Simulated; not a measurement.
# Ru4Al4CuCl2F2O2, a composed functional +U: a self-consistent calculation at fixed positions

Program: an electronic-structure code (development build), plane waves with its own PAW datasets. The cell is a stack of two films. It was generated, and needn't be a real material.

## Input

Lengths are in Å, energies in eV and positions fractional. Keys for the starting density, mixing and convergence are left out.

```yaml
crystal:
  lattice:
    - [3.31931, 0.016764, 0.002305]
    - [0.016764, 3.363721, -0.019302]
    - [0.013143, -0.110061, 19.043707]
  atoms:
    - { symbol: Ru, position: [0.216702, 0.041138, 0.101896] }
    - { symbol: Ru, position: [0.197176, 0.031158, 0.236334] }
    - { symbol: Ru, position: [0.209408, 0.016001, 0.36995] }
    - { symbol: Ru, position: [0.206703, 0.025999, 0.508215] }
    - { symbol: Al, position: [0.710333, 0.52689, 0.034802] }
    - { symbol: Al, position: [0.716932, 0.523944, 0.168598] }
    - { symbol: Al, position: [0.699999, 0.540323, 0.301036] }
    - { symbol: Al, position: [0.717996, 0.533676, 0.437099] }
    - { symbol: Cu, position: [0.295039, 0.146484, 0.775024] }
    - { symbol: Cl, position: [0.313537, 0.135843, 0.935981] }
    - { symbol: Cl, position: [0.289837, 0.139758, 0.619302] }
    - { symbol: F, position: [0.793074, 0.651456, 0.684335] }
    - { symbol: F, position: [0.798652, 0.634916, 0.865818] }
    - { symbol: O, position: [0.293739, 0.664301, 0.779002] }
    - { symbol: O, position: [0.786171, 0.161839, 0.776456] }
kpoints:
  mp_grid: { grid: [5, 5, 1], shift: [0.0, 0.0, 0.0] }
magnetization:
  spin_polarized: false
scf:
  occupations: { method: fermi_dirac }
  lower_state_search: "off"
hamiltonian:
  pseudopotentials: { kind: paw }
  xc: { exchange: r2scan, correlation: pbe }
  hubbard:
    projectors: atomic
    sites:
      - { species: Cu, l: d, u_eff: 4.86 }
      - { species: Ru, l: d, u_eff: 3.09 }
      - { species: O, l: p, u_eff: 3.92 }
basis:
  ecutwfc: 500
```

## Result

- Free energy: -37251.8842 eV per cell, -2483.4589 eV per atom (its zero depends on the PAW datasets)
- Energy extrapolated to zero smearing: -37251.6604 eV per cell
- Valence electrons: 135
- k-points at the start of the run: 13
- Spin: not polarised

Electrons near each atom are the smooth valence density's integral over a sphere (radii in Å: Ru 1.40, Al 1.40, Cu 1.40, Cl 1.28, F 0.96, O 0.95). The spheres may overlap, only waves up to 11 Å⁻¹ are summed, and the values aren't ionic charges.

| Atom | Electrons |
|---|---|
| Ru 1 | 15.32 |
| Ru 2 | 15.44 |
| Ru 3 | 15.38 |
| Ru 4 | 15.13 |
| Al 5 | 1.88 |
| Al 6 | 2.41 |
| Al 7 | 2.43 |
| Al 8 | 2.25 |
| Cu 9 | 21.48 |
| Cl 10 | 6.06 |
| Cl 11 | 6.14 |
| F 12 | 6.52 |
| F 13 | 6.52 |
| O 14 | 5.74 |
| O 15 | 5.78 |

Eigenvalues of the Hubbard occupation matrices (for one spin):

- Ru 1 4d: 0.77 0.79 0.91 0.92 0.92
- Ru 2 4d: 0.78 0.81 0.89 0.89 0.91
- Ru 3 4d: 0.83 0.83 0.84 0.85 0.92
- Ru 4 4d: 0.67 0.73 0.81 0.87 0.95
- Cu 9 3d: 0.74 0.97 0.98 0.98 0.99
- O 14 2p: 0.81 0.82 0.90
- O 15 2p: 0.80 0.83 0.92

Long-wave Fourier components of the smooth valence density, as its integral over the cell times exp(-iG·r), in electrons:

| h k l | d, Å | Re | Im |
|---|---|---|---|
| 0 0 1 | 19.043 | -3.74 | 6.54 |
| 0 0 2 | 9.521 | -24.8 | 6.22 |
| 0 0 3 | 6.348 | -18.0 | -21.9 |
| 0 0 4 | 4.761 | 11.1 | -13.9 |
| 0 0 5 | 3.808 | 1.33 | 12.3 |
| 0 1 0 | 3.363 | 46.2 | -15.9 |
| 1 0 0 | 3.319 | 6.88 | -48.6 |
| 0 1 -1 | 3.319 | -11.0 | 14.8 |
| 0 1 1 | 3.306 | -4.38 | -17.5 |
| 1 0 1 | 3.271 | -16.0 | -2.51 |
| 1 0 -1 | 3.269 | 9.11 | 15.3 |
| 0 1 -2 | 3.183 | -1.53 | 6.07 |
| 0 0 6 | 3.174 | -15.3 | 6.03 |
| 0 1 2 | 3.160 | -2.01 | 3.67 |

This state isn't known to be the ground state.
